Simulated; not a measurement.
# As4Mn4Yb2, PBE: a self-consistent calculation at fixed positions

Program: an electronic-structure code (development build), plane waves with its own PAW datasets. The cell is disordered. It was generated, and needn't be a real material.

## Input

Lengths are in Å, energies in eV and positions fractional. Keys for the starting density, mixing and convergence are left out.

```yaml
crystal:
  lattice:
    - [5.203582, -0.989835, -0.65032]
    - [-1.305595, 6.15645, 0.203396]
    - [0.967286, -0.58726, 6.979574]
  atoms:
    - { symbol: As, position: [0.003238, 0.223586, 0.48953] }
    - { symbol: As, position: [0.020155, 0.587203, 0.151794] }
    - { symbol: As, position: [0.068342, 0.964227, 0.025879] }
    - { symbol: As, position: [0.66703, 0.650983, 0.884943] }
    - { symbol: Mn, position: [0.505758, 0.930637, 0.169145] }
    - { symbol: Mn, position: [0.084978, 0.330731, 0.855056] }
    - { symbol: Mn, position: [0.60384, 0.345473, 0.603828] }
    - { symbol: Mn, position: [0.847765, 0.774277, 0.450787] }
    - { symbol: Yb, position: [0.359902, 0.828837, 0.657122] }
    - { symbol: Yb, position: [0.429769, 0.392753, 0.209649] }
kpoints:
  mp_grid: { grid: [4, 3, 3], shift: [0.5, 0.0, 0.0] }
magnetization:
  spin_polarized: false
scf:
  occupations: { method: fermi_dirac }
  lower_state_search: "off"
hamiltonian:
  pseudopotentials: { kind: paw }
  xc: pbe
basis:
  ecutwfc: 420
```

## Result

- Free energy: -62603.1714 eV per cell, -6260.3171 eV per atom (its zero depends on the PAW datasets)
- Energy extrapolated to zero smearing: -62602.7159 eV per cell
- Valence electrons: 168
- k-points at the start of the run: 18
- Spin: not polarised

Electrons near each atom are the smooth valence density's integral over a sphere (radii in Å: As 1.40, Mn 1.40, Yb 1.40). The spheres may overlap, only waves up to 11 Å⁻¹ are summed, and the values aren't ionic charges.

| Atom | Electrons |
|---|---|
| As 1 | 13.94 |
| As 2 | 14.06 |
| As 3 | 14.12 |
| As 4 | 14.06 |
| Mn 5 | 14.04 |
| Mn 6 | 14.11 |
| Mn 7 | 14.12 |
| Mn 8 | 14.15 |
| Yb 9 | 21.96 |
| Yb 10 | 22.11 |

Long-wave Fourier components of the smooth valence density, as its integral over the cell times exp(-iG·r), in electrons:

| h k l | d, Å | Re | Im |
|---|---|---|---|
| 0 0 1 | 7.049 | 2.48 | -5.19 |
| 0 1 0 | 5.790 | -10.4 | 9.01 |
| 1 0 0 | 4.920 | -5.51 | -8.19 |
| 1 -1 0 | 4.767 | 13.0 | -2.25 |
| 0 1 -1 | 4.642 | -0.28 | 0.72 |
| 0 1 1 | 4.323 | -9.69 | 10.3 |
| 1 -1 1 | 4.059 | -0.25 | -13.3 |
| 1 0 -1 | 4.038 | 5.66 | -12.1 |
| 1 0 1 | 4.031 | 4.25 | -9.18 |
| 1 -1 -1 | 3.847 | 19.2 | 11.7 |
| 0 0 2 | 3.525 | -0.05 | -29.6 |
| 1 1 0 | 3.190 | -3.64 | -15.0 |
| 0 1 -2 | 3.112 | 12.0 | 8.90 |
| 1 -2 0 | 3.066 | -29.2 | 24.3 |

This state isn't known to be the ground state.
